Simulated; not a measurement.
# Pt4Gd2, PBE +U: a self-consistent calculation at fixed positions

Program: an electronic-structure code (development build), plane waves with its own PAW datasets. The cell matches entry 1522996 of the Crystallography Open Database, at 0.985 times its volume per atom.

## Input

Lengths are in Å, energies in eV and positions fractional. Keys for the starting density, mixing and convergence are left out.

```yaml
crystal:
  lattice:
    - [0.0, 3.79759801, 3.79759801]
    - [3.79759801, 0.0, 3.79759801]
    - [3.79759801, 3.79759801, 0.0]
  atoms:
    - { symbol: Pt, position: [0.625, 0.625, 0.625] }
    - { symbol: Pt, position: [0.125, 0.625, 0.625] }
    - { symbol: Pt, position: [0.625, 0.625, 0.125] }
    - { symbol: Pt, position: [0.625, 0.125, 0.625] }
    - { symbol: Gd, position: [0.0, 0.0, 0.0] }
    - { symbol: Gd, position: [0.25, 0.25, 0.25] }
kpoints:
  mp_grid: { grid: [4, 4, 4], shift: [0.0, 0.0, 0.0] }
magnetization:
  spin_polarized: true
scf:
  occupations: { method: fermi_dirac, width: 0.0339 }
hamiltonian:
  pseudopotentials: { kind: paw }
  xc: pbe
  hubbard:
    projectors: all-electron-ortho-atomic
    sites: [{ species: Gd, l: f, u_eff: 4.26 }]
basis:
  ecutwfc: 420
```

## Result

- Free energy: -68762.5536 eV per cell, -11460.4256 eV per atom (its zero depends on the PAW datasets)
- Energy extrapolated to zero smearing: -68762.5490 eV per cell
- Valence electrons: 108
- k-points at the start of the run: 36 (the crystal's symmetry wasn't imposed)
- Spin: collinear
- Total spin moment of the cell: about -14.4 μB

Electrons near each atom are the smooth valence density's integral over a sphere (radii in Å: Pt 1.40, Gd 1.40). The spheres may overlap, only waves up to 11 Å⁻¹ are summed, and the values aren't ionic charges. The spin moments are the program's own, from other spheres that don't overlap.

| Atom | Electrons | Spin moment, μB |
|---|---|---|
| Pt 1 | 17.19 | 0.04 |
| Pt 2 | 17.19 | 0.04 |
| Pt 3 | 17.19 | 0.04 |
| Pt 4 | 17.19 | 0.04 |
| Gd 5 | 15.77 | -7.12 |
| Gd 6 | 15.77 | -7.12 |

Long-wave Fourier components of the smooth valence density, as its integral over the cell times exp(-iG·r), in electrons:

| h k l | d, Å | Re | Im |
|---|---|---|---|
| 0 0 1 | 4.385 | -6.48 | 6.48 |
| 0 1 0 | 4.385 | -6.48 | 6.48 |
| 1 0 0 | 4.385 | -6.48 | 6.48 |
| 1 1 1 | 4.385 | -6.48 | -6.48 |
| 0 1 -1 | 2.685 | 18.6 | 0.00 |
| 1 0 -1 | 2.685 | 18.6 | 0.00 |
| 1 1 2 | 2.685 | 18.6 | 0.00 |
| 1 2 1 | 2.685 | 18.6 | 0.00 |
| 1 -1 0 | 2.685 | 18.6 | 0.00 |
| 2 1 1 | 2.685 | 18.6 | 0.00 |
| 0 1 2 | 2.290 | 19.0 | 19.0 |
| 0 2 1 | 2.290 | 19.0 | 19.0 |
| 1 0 2 | 2.290 | 19.0 | 19.0 |
| 1 1 -1 | 2.290 | 19.0 | -19.0 |

This state isn't known to be the ground state.
